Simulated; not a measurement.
# GeBaAg2SSe3, revPBE: a self-consistent calculation at fixed positions

Program: an electronic-structure code (development build), plane waves with its own PAW datasets. The cell is a crystal's, with a point defect. It was generated, and needn't be a real material.

## Input

Lengths are in Å, energies in eV and positions fractional. Keys for the starting density, mixing and convergence are left out.

```yaml
crystal:
  lattice:
    - [-3.569753, 3.50627, 3.927947]
    - [3.404793, -3.682769, 3.942199]
    - [3.401356, 3.519125, -4.083273]
  atoms:
    - { symbol: Ge, position: [0.487089, 0.490436, 0.006671] }
    - { symbol: Ba, position: [0.019, 0.019162, 0.019853] }
    - { symbol: Ag, position: [0.715072, 0.207317, 0.506781] }
    - { symbol: Ag, position: [0.284089, 0.779639, 0.478653] }
    - { symbol: S, position: [0.841078, 0.821881, 0.36139] }
    - { symbol: Se, position: [0.475231, 0.482946, 0.622764] }
    - { symbol: Se, position: [0.135388, 0.512789, 0.988784] }
    - { symbol: Se, position: [0.526109, 0.150157, 0.996032] }
kpoints:
  mp_grid: { grid: [4, 4, 4], shift: [0.5, 0.5, 0.5] }
magnetization:
  spin_polarized: false
scf:
  occupations: { method: fermi_dirac }
  lower_state_search: "off"
hamiltonian:
  pseudopotentials: { kind: paw }
  xc: revpbe
total_charge: 1
basis:
  ecutwfc: 420
```

## Result

- Free energy: -42786.9529 eV per cell, -5348.3691 eV per atom (its zero depends on the PAW datasets)
- Energy extrapolated to zero smearing: -42786.9103 eV per cell
- Valence electrons: 115
- k-points at the start of the run: 32
- Spin: not polarised

Electrons near each atom are the smooth valence density's integral over a sphere (radii in Å: Ge 1.40, Ba 1.40, Ag 1.40, S 1.32, Se 1.40). The spheres may overlap, only waves up to 11 Å⁻¹ are summed, and the values aren't ionic charges.

| Atom | Electrons |
|---|---|
| Ge 1 | 13.58 |
| Ba 2 | 7.37 |
| Ag 3 | 17.95 |
| Ag 4 | 18.05 |
| S 5 | 5.42 |
| Se 6 | 15.06 |
| Se 7 | 15.26 |
| Se 8 | 15.17 |

Long-wave Fourier components of the smooth valence density, as its integral over the cell times exp(-iG·r), in electrons:

| h k l | d, Å | Re | Im |
|---|---|---|---|
| 0 1 -1 | 5.357 | -16.9 | -0.95 |
| 1 0 -1 | 5.254 | 3.14 | 0.23 |
| 1 0 0 | 5.117 | -28.1 | -8.18 |
| 0 1 0 | 5.034 | -15.5 | -8.62 |
| 1 -1 0 | 5.006 | -15.4 | 1.51 |
| 0 0 1 | 4.764 | 0.65 | 4.67 |
| 1 1 -1 | 3.929 | -29.3 | 9.03 |
| 1 -1 1 | 3.507 | 13.7 | 4.15 |
| 1 -1 -1 | 3.398 | 15.4 | -6.32 |
| 1 1 -2 | 3.127 | 24.5 | 33.2 |
| 0 2 -1 | 3.092 | 35.6 | -23.0 |
| 2 0 -1 | 3.089 | 37.2 | -26.4 |
| 1 -2 1 | 2.971 | 17.5 | -23.6 |
| 1 1 0 | 2.944 | 32.8 | 24.7 |

This state isn't known to be the ground state.
